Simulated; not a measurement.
# S8Cr5K, r2SCAN: a self-consistent calculation at fixed positions

Program: an electronic-structure code (development build), plane waves with its own PAW datasets. The cell is strained, with displaced atoms. It was generated, and needn't be a real material.

## Input

Lengths are in Å, energies in eV and positions fractional. Keys for the starting density, mixing and convergence are left out.

```yaml
crystal:
  lattice:
    - [0.054782, 3.573846, 0.015906]
    - [9.311292, -1.645494, 0.193697]
    - [2.147089, -0.002956, -8.065849]
  atoms:
    - { symbol: S, position: [0.987827, 0.162905, 0.16664] }
    - { symbol: S, position: [0.886524, 0.805713, 0.816102] }
    - { symbol: S, position: [0.188699, 0.467459, 0.850596] }
    - { symbol: S, position: [0.794485, 0.535237, 0.142917] }
    - { symbol: Cr, position: [0.983839, 0.996505, 0.992212] }
    - { symbol: Cr, position: [0.374423, 0.71495, 0.986029] }
    - { symbol: Cr, position: [0.705269, 0.312989, 0.023217] }
    - { symbol: Cr, position: [0.302957, 0.607279, 0.357123] }
    - { symbol: Cr, position: [0.685706, 0.430669, 0.642154] }
    - { symbol: S, position: [0.568039, 0.117844, 0.847811] }
    - { symbol: S, position: [0.3989, 0.856147, 0.133669] }
    - { symbol: S, position: [0.206361, 0.346884, 0.504381] }
    - { symbol: S, position: [0.854204, 0.644578, 0.496845] }
    - { symbol: K, position: [0.473984, 0.989535, 0.495441] }
kpoints:
  mp_grid: { grid: [5, 2, 3], shift: [0.0, 0.5, 0.0] }
magnetization:
  spin_polarized: false
scf:
  occupations: { method: methfessel_paxton, width: 0.0113 }
  lower_state_search: "off"
hamiltonian:
  pseudopotentials: { kind: paw }
  xc: r2scan
basis:
  ecutwfc: 500
```

## Result

- Free energy: -25706.8842 eV per cell, -1836.2060 eV per atom (its zero depends on the PAW datasets)
- Energy extrapolated to zero smearing: -25706.8841 eV per cell
- Valence electrons: 127
- k-points at the start of the run: 15
- Spin: not polarised

Electrons near each atom are the smooth valence density's integral over a sphere (radii in Å: S 1.32, Cr 1.40, K 1.40). The spheres may overlap, only waves up to 11 Å⁻¹ are summed, and the values aren't ionic charges.

| Atom | Electrons |
|---|---|
| S 1 | 5.53 |
| S 2 | 5.39 |
| S 3 | 5.35 |
| S 4 | 5.29 |
| Cr 5 | 13.65 |
| Cr 6 | 13.77 |
| Cr 7 | 13.51 |
| Cr 8 | 13.51 |
| Cr 9 | 13.58 |
| S 10 | 5.41 |
| S 11 | 5.72 |
| S 12 | 5.36 |
| S 13 | 5.73 |
| K 14 | 7.80 |

Long-wave Fourier components of the smooth valence density, as its integral over the cell times exp(-iG·r), in electrons:

| h k l | d, Å | Re | Im |
|---|---|---|---|
| 0 1 0 | 9.073 | -14.0 | 5.18 |
| 0 0 1 | 8.110 | 22.0 | 0.47 |
| 0 1 1 | 6.913 | 24.4 | -0.75 |
| 0 1 -1 | 5.441 | 9.64 | 0.04 |
| 0 2 0 | 4.536 | 8.84 | 0.81 |
| 0 2 1 | 4.431 | -30.9 | 8.05 |
| 0 1 2 | 4.079 | -5.83 | 3.90 |
| 0 0 2 | 4.055 | 33.0 | -0.62 |
| 0 2 -1 | 3.612 | 0.40 | -0.36 |
| 1 0 0 | 3.526 | -7.60 | 3.83 |
| 1 -1 0 | 3.484 | -12.5 | 2.48 |
| 0 2 2 | 3.456 | 16.7 | 2.94 |
| 0 1 -2 | 3.414 | 22.3 | -2.34 |
| 1 0 1 | 3.280 | -3.86 | 4.74 |

This state isn't known to be the ground state.
